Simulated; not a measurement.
# TePt2Cl6, PBE: a self-consistent calculation at fixed positions

Program: an electronic-structure code (development build), plane waves with its own PAW datasets. The cell is a known structure type with other elements put in, at an estimated volume. It was generated, and needn't be a real material.

## Input

Lengths are in Å, energies in eV and positions fractional. Keys for the starting density, mixing and convergence are left out.

```yaml
crystal:
  lattice:
    - [0.0, 4.906981, 4.906981]
    - [4.906981, 0.0, 4.906981]
    - [4.906981, 4.906981, 0.0]
  atoms:
    - { symbol: Te, position: [0.0, 0.0, 0.0] }
    - { symbol: Pt, position: [0.25, 0.25, 0.25] }
    - { symbol: Pt, position: [0.75, 0.75, 0.75] }
    - { symbol: Cl, position: [0.755, 0.245, 0.245] }
    - { symbol: Cl, position: [0.245, 0.755, 0.245] }
    - { symbol: Cl, position: [0.245, 0.755, 0.755] }
    - { symbol: Cl, position: [0.755, 0.245, 0.755] }
    - { symbol: Cl, position: [0.245, 0.245, 0.755] }
    - { symbol: Cl, position: [0.755, 0.755, 0.245] }
kpoints:
  mp_grid: { grid: [3, 3, 3], shift: [0.0, 0.0, 0.0] }
magnetization:
  spin_polarized: false
scf:
  occupations: { method: gaussian, width: 0.0798 }
  lower_state_search: "off"
hamiltonian:
  pseudopotentials: { kind: paw }
  xc: pbe
basis:
  ecutwfc: 420
```

## Result

- Free energy: -38497.3009 eV per cell, -4277.4779 eV per atom (its zero depends on the PAW datasets)
- Energy extrapolated to zero smearing: -38497.2487 eV per cell
- Valence electrons: 94
- k-points at the start of the run: 4
- Spin: not polarised

Electrons near each atom are the smooth valence density's integral over a sphere (radii in Å: Te 1.40, Pt 1.40, Cl 1.28). The spheres may overlap, only waves up to 11 Å⁻¹ are summed, and the values aren't ionic charges.

| Atom | Electrons |
|---|---|
| Te 1 | 14.17 |
| Pt 2 | 16.40 |
| Pt 3 | 16.40 |
| Cl 4 | 6.18 |
| Cl 5 | 6.18 |
| Cl 6 | 6.18 |
| Cl 7 | 6.18 |
| Cl 8 | 6.18 |
| Cl 9 | 6.18 |

Long-wave Fourier components of the smooth valence density, as its integral over the cell times exp(-iG·r), in electrons:

| h k l | d, Å | Re | Im |
|---|---|---|---|
| 0 0 1 | 5.666 | 14.3 | 0.00 |
| 0 1 0 | 5.666 | 14.3 | 0.00 |
| 1 0 0 | 5.666 | 14.3 | 0.00 |
| 1 1 1 | 5.666 | 14.3 | 0.00 |
| 0 1 1 | 4.907 | -6.13 | 0.00 |
| 1 0 1 | 4.907 | -6.13 | 0.00 |
| 1 1 0 | 4.907 | -6.13 | 0.00 |
| 0 1 -1 | 3.470 | 26.3 | 0.00 |
| 1 0 -1 | 3.470 | 26.3 | 0.00 |
| 1 1 2 | 3.470 | 26.3 | 0.00 |
| 1 2 1 | 3.470 | 26.3 | 0.00 |
| 1 -1 0 | 3.470 | 26.3 | 0.00 |
| 2 1 1 | 3.470 | 26.3 | 0.00 |
| 0 1 2 | 2.959 | 8.88 | 0.00 |

This state isn't known to be the ground state.
